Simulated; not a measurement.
# H2Sm, a composed functional: a self-consistent calculation at fixed positions

Program: an electronic-structure code (development build), plane waves with its own PAW datasets. The cell is a known structure type with other elements put in, at an estimated volume. It was generated, and needn't be a real material.

## Input

Lengths are in Å, energies in eV and positions fractional. Keys for the starting density, mixing and convergence are left out.

```yaml
crystal:
  lattice:
    - [0.0, 2.691878, 2.691878]
    - [2.691878, 0.0, 2.691878]
    - [2.691878, 2.691878, 0.0]
  atoms:
    - { symbol: H, position: [0.25, 0.25, 0.25] }
    - { symbol: H, position: [0.75, 0.75, 0.75] }
    - { symbol: Sm, position: [0.0, 0.0, 0.0], spin: 5.0 }
kpoints:
  mp_grid: { grid: [4, 4, 4], shift: [0, 0, 0] }
magnetization:
  spin_polarized: true
scf:
  occupations: { method: fermi_dirac }
hamiltonian:
  pseudopotentials: { kind: paw }
  xc:
    exchange: hjs_pbesol
    correlation: pbesol
    exx: { coeff: 0.317, omega: 0.181 }
basis:
  ecutwfc: 420
```

## Result

The hybrid ran on the mesh above. Its free energy and density were then corrected to a 6×6×6 mesh, by adding the change that a PBEsol run showed between the two meshes.

- Free energy: -8214.3531 eV per cell, -2738.1177 eV per atom (its zero depends on the PAW datasets)
- Valence electrons: 18
- Spin: collinear
- Total spin moment of the cell: about 5.9 μB

Electrons near each atom are the smooth valence density's integral over a sphere (radii in Å: H 0.66, Sm 1.40). The spheres may overlap, only waves up to 11 Å⁻¹ are summed, and the values aren't ionic charges. The spin moments are the program's own, from other spheres that don't overlap.

| Atom | Electrons | Spin moment, μB |
|---|---|---|
| H 1 | 0.68 | 0.01 |
| H 2 | 0.68 | 0.01 |
| Sm 3 | 13.63 | 5.20 |

Long-wave Fourier components of the smooth valence density, as its integral over the cell times exp(-iG·r), in electrons:

| h k l | d, Å | Re | Im |
|---|---|---|---|
| 0 0 1 | 3.108 | 8.90 | 0.00 |
| 0 1 0 | 3.108 | 8.91 | 0.00 |
| 1 0 0 | 3.108 | 8.91 | 0.00 |
| 1 1 1 | 3.108 | 8.91 | 0.00 |
| 0 1 1 | 2.692 | 6.33 | 0.00 |
| 1 0 1 | 2.692 | 6.33 | 0.00 |
| 1 1 0 | 2.692 | 6.33 | 0.00 |
| 0 1 -1 | 1.903 | 5.57 | 0.00 |
| 1 0 -1 | 1.903 | 5.57 | 0.00 |
| 1 1 2 | 1.903 | 5.57 | 0.00 |
| 1 2 1 | 1.903 | 5.58 | 0.00 |
| 1 -1 0 | 1.903 | 5.58 | 0.00 |
| 2 1 1 | 1.903 | 5.58 | 0.00 |
| 1 1 -1 | 1.623 | 3.25 | 0.00 |

This state isn't known to be the ground state. An open f shell has many self-consistent states, and a run often ends in a higher one.
